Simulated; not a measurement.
# Al2Ag2, PBE: a self-consistent calculation at fixed positions

Program: an electronic-structure code (development build), plane waves with its own PAW datasets. The cell matches entry 1546733 of the Crystallography Open Database, at 0.978 times its volume per atom.

## Input

Lengths are in Å, energies in eV and positions fractional. Keys for the starting density, mixing and convergence are left out.

```yaml
crystal:
  lattice:
    - [2.953837, 0.0, 0.0]
    - [-1.476918, 2.558111, 0.0]
    - [-1.476918, 0.852704, 8.896246]
  atoms:
    - { symbol: Al, position: [0.37457, 0.62543, 0.12371] }
    - { symbol: Al, position: [0.62543, 0.37457, 0.87629] }
    - { symbol: Ag, position: [0.8782, 0.1218, 0.6346] }
    - { symbol: Ag, position: [0.1218, 0.8782, 0.3654] }
kpoints:
  mp_grid: { grid: [7, 7, 2], shift: [0.0, 0.0, 0.0] }
magnetization:
  spin_polarized: false
scf:
  occupations: { method: fermi_dirac }
  lower_state_search: "off"
hamiltonian:
  pseudopotentials: { kind: paw }
  xc: pbe
basis:
  ecutwfc: 420
```

## Result

- Free energy: -16256.3668 eV per cell, -4064.0917 eV per atom (its zero depends on the PAW datasets)
- Energy extrapolated to zero smearing: -16256.3502 eV per cell
- Valence electrons: 44
- k-points at the start of the run: 32
- Spin: not polarised

Electrons near each atom are the smooth valence density's integral over a sphere (radii in Å: Al 1.40, Ag 1.40). The spheres may overlap, only waves up to 11 Å⁻¹ are summed, and the values aren't ionic charges.

| Atom | Electrons |
|---|---|
| Al 1 | 2.12 |
| Al 2 | 2.12 |
| Ag 3 | 18.13 |
| Ag 4 | 18.13 |

Long-wave Fourier components of the smooth valence density, as its integral over the cell times exp(-iG·r), in electrons:

| h k l | d, Å | Re | Im |
|---|---|---|---|
| 0 0 1 | 8.896 | -20.3 | 0.00 |
| 0 0 2 | 4.448 | -3.66 | 0.00 |
| 0 0 3 | 2.965 | 20.0 | 0.00 |
| 0 1 0 | 2.546 | 15.7 | 0.00 |
| 1 0 0 | 2.546 | 15.7 | 0.00 |
| 1 -1 -1 | 2.546 | 15.7 | 0.00 |
| 0 1 1 | 2.512 | 0.89 | 0.00 |
| 1 0 -1 | 2.512 | 0.89 | 0.00 |
| 1 -1 0 | 2.512 | 0.89 | 0.00 |
| 0 1 -1 | 2.389 | -20.6 | 0.00 |
| 1 -1 -2 | 2.389 | -20.6 | 0.00 |
| 1 0 1 | 2.389 | -20.6 | 0.00 |
| 0 1 2 | 2.307 | -15.4 | 0.00 |
| 1 0 -2 | 2.307 | -15.4 | 0.00 |

This state isn't known to be the ground state.
